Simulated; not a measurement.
# Tl4Al2F10, r2SCAN: a self-consistent calculation at fixed positions

Program: an electronic-structure code (development build), plane waves with its own PAW datasets. The cell matches entry 1010159 of the Crystallography Open Database, at 0.962 times its volume per atom.

## Input

Lengths are in Å, energies in eV and positions fractional. Keys for the starting density, mixing and convergence are left out.

```yaml
crystal:
  lattice:
    - [4.96479299, 4.06658989, 0.0]
    - [4.96479299, -4.06658989, 0.0]
    - [0.0, 0.0, -7.3632914]
  atoms:
    - { symbol: Tl, position: [0.49, 0.09, 0.0] }
    - { symbol: Tl, position: [0.51, 0.91, 0.5] }
    - { symbol: Tl, position: [0.09, 0.49, 0.0] }
    - { symbol: Tl, position: [0.91, 0.51, 0.5] }
    - { symbol: Al, position: [0.0, 0.0, 0.75] }
    - { symbol: Al, position: [0.0, 0.0, 0.25] }
    - { symbol: F, position: [0.23, 0.77, 0.75] }
    - { symbol: F, position: [0.77, 0.23, 0.25] }
    - { symbol: F, position: [0.77, 0.23, 0.75] }
    - { symbol: F, position: [0.23, 0.77, 0.25] }
    - { symbol: F, position: [0.033, 0.033, 0.0] }
    - { symbol: F, position: [0.967, 0.967, 0.5] }
    - { symbol: F, position: [0.19, 0.19, 0.71] }
    - { symbol: F, position: [0.81, 0.81, 0.21] }
    - { symbol: F, position: [0.19, 0.19, 0.29] }
    - { symbol: F, position: [0.81, 0.81, 0.79] }
kpoints:
  mp_grid: { grid: [3, 3, 3], shift: [0.5, 0.5, 0.5] }
magnetization:
  spin_polarized: false
scf:
  occupations: { method: fermi_dirac }
  lower_state_search: "off"
hamiltonian:
  pseudopotentials: { kind: paw }
  xc: r2scan
basis:
  ecutwfc: 500
```

## Result

- Free energy: -55029.4516 eV per cell, -3439.3407 eV per atom (its zero depends on the PAW datasets)
- Energy extrapolated to zero smearing: -55029.4516 eV per cell
- Valence electrons: 128
- k-points at the start of the run: 8
- Spin: not polarised

Electrons near each atom are the smooth valence density's integral over a sphere (radii in Å: Tl 1.40, Al 1.40, F 0.96). The spheres may overlap, only waves up to 11 Å⁻¹ are summed, and the values aren't ionic charges.

| Atom | Electrons |
|---|---|
| Tl 1 | 11.10 |
| Tl 2 | 11.10 |
| Tl 3 | 11.10 |
| Tl 4 | 11.10 |
| Al 5 | 3.60 |
| Al 6 | 3.60 |
| F 7 | 6.74 |
| F 8 | 6.74 |
| F 9 | 6.74 |
| F 10 | 6.74 |
| F 11 | 6.82 |
| F 12 | 6.82 |
| F 13 | 6.74 |
| F 14 | 6.74 |
| F 15 | 6.74 |
| F 16 | 6.74 |

Long-wave Fourier components of the smooth valence density, as the integral over the cell of the density times exp(-iG·r), in electrons:

| h k l | d, Å | Re | Im |
|---|---|---|---|
| 0 1 0 | 6.292 | 26.6 | 0.00 |
| 1 0 0 | 6.292 | 26.6 | 0.00 |
| 1 1 0 | 4.965 | -13.1 | 0.00 |
| 0 1 1 | 4.783 | 0.00 | -8.35 |
| 0 1 -1 | 4.783 | 0.00 | -8.35 |
| 1 0 1 | 4.783 | 0.00 | -8.35 |
| 1 0 -1 | 4.783 | 0.00 | -8.35 |
| 1 1 1 | 4.117 | 0.00 | 16.5 |
| 1 1 -1 | 4.117 | 0.00 | 16.5 |
| 1 -1 0 | 4.067 | -13.8 | 0.00 |
| 0 0 2 | 3.682 | -1.75 | 0.00 |
| 0 1 2 | 3.178 | -2.27 | 0.00 |
| 0 1 -2 | 3.178 | -2.27 | 0.00 |
| 1 0 2 | 3.178 | -2.27 | 0.00 |

This state isn't known to be the ground state.
